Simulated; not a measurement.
# Ti2V4O8, a composed functional: a self-consistent calculation at fixed positions

Program: an electronic-structure code (development build), plane waves with its own PAW datasets. The cell is a known structure type with other elements put in, at an estimated volume. It was generated, and needn't be a real material.

## Input

Lengths are in Å, energies in eV and positions fractional. Keys for the starting density, mixing and convergence are left out.

```yaml
crystal:
  lattice:
    - [0.0, 4.1477079, 4.1477079]
    - [4.1477079, 0.0, 4.1477079]
    - [4.1477079, 4.1477079, 0.0]
  atoms:
    - { symbol: Ti, position: [0.0, 0.0, 0.0] }
    - { symbol: Ti, position: [0.25, 0.25, 0.25] }
    - { symbol: V, position: [0.625, 0.625, 0.625] }
    - { symbol: V, position: [0.125, 0.625, 0.625] }
    - { symbol: V, position: [0.625, 0.625, 0.125] }
    - { symbol: V, position: [0.625, 0.125, 0.625] }
    - { symbol: O, position: [0.375, 0.375, 0.375] }
    - { symbol: O, position: [0.375, 0.875, 0.875] }
    - { symbol: O, position: [0.375, 0.375, 0.875] }
    - { symbol: O, position: [0.875, 0.375, 0.875] }
    - { symbol: O, position: [0.875, 0.375, 0.375] }
    - { symbol: O, position: [0.875, 0.875, 0.875] }
    - { symbol: O, position: [0.375, 0.875, 0.375] }
    - { symbol: O, position: [0.875, 0.875, 0.375] }
kpoints:
  mp_grid: { grid: [4, 4, 4], shift: [0.0, 0.0, 0.0] }
magnetization:
  spin_polarized: false
scf:
  occupations: { method: fermi_dirac }
  lower_state_search: "off"
hamiltonian:
  pseudopotentials: { kind: paw }
  xc: { exchange: { rpw86: 0.18, rpbe: 0.82 }, correlation: vwn5 }
basis:
  ecutwfc: 420
```

## Result

- Free energy: -21472.0441 eV per cell, -1533.7174 eV per atom (its zero depends on the PAW datasets)
- Energy extrapolated to zero smearing: -21471.8365 eV per cell
- Valence electrons: 124
- k-points at the start of the run: 8
- Spin: not polarised

Electrons near each atom are the smooth valence density's integral over a sphere (radii in Å: Ti 1.40, V 1.40, O 0.95). The spheres may overlap, only waves up to 11 Å⁻¹ are summed, and the values aren't ionic charges.

| Atom | Electrons |
|---|---|
| Ti 1 | 12.82 |
| Ti 2 | 12.82 |
| V 3 | 12.66 |
| V 4 | 12.66 |
| V 5 | 12.66 |
| V 6 | 12.66 |
| O 7 | 5.87 |
| O 8 | 5.87 |
| O 9 | 5.87 |
| O 10 | 5.87 |
| O 11 | 5.87 |
| O 12 | 5.87 |
| O 13 | 5.87 |
| O 14 | 5.87 |

Long-wave Fourier components of the smooth valence density, as its integral over the cell times exp(-iG·r), in electrons:

| h k l | d, Å | Re | Im |
|---|---|---|---|
| 0 0 1 | 4.789 | -5.58 | 5.58 |
| 0 1 0 | 4.789 | -5.58 | 5.58 |
| 1 0 0 | 4.789 | -5.58 | 5.58 |
| 1 1 1 | 4.789 | -5.58 | -5.58 |
| 0 1 -1 | 2.933 | 14.3 | 0.00 |
| 1 0 -1 | 2.933 | 14.3 | 0.00 |
| 1 1 2 | 2.933 | 14.3 | 0.00 |
| 1 2 1 | 2.933 | 14.3 | 0.00 |
| 1 -1 0 | 2.933 | 14.3 | 0.00 |
| 2 1 1 | 2.933 | 14.3 | 0.00 |
| 0 1 2 | 2.501 | 16.6 | 16.6 |
| 0 2 1 | 2.501 | 16.6 | 16.6 |
| 1 0 2 | 2.501 | 16.6 | 16.6 |
| 1 1 -1 | 2.501 | 16.6 | -16.6 |

This state isn't known to be the ground state.
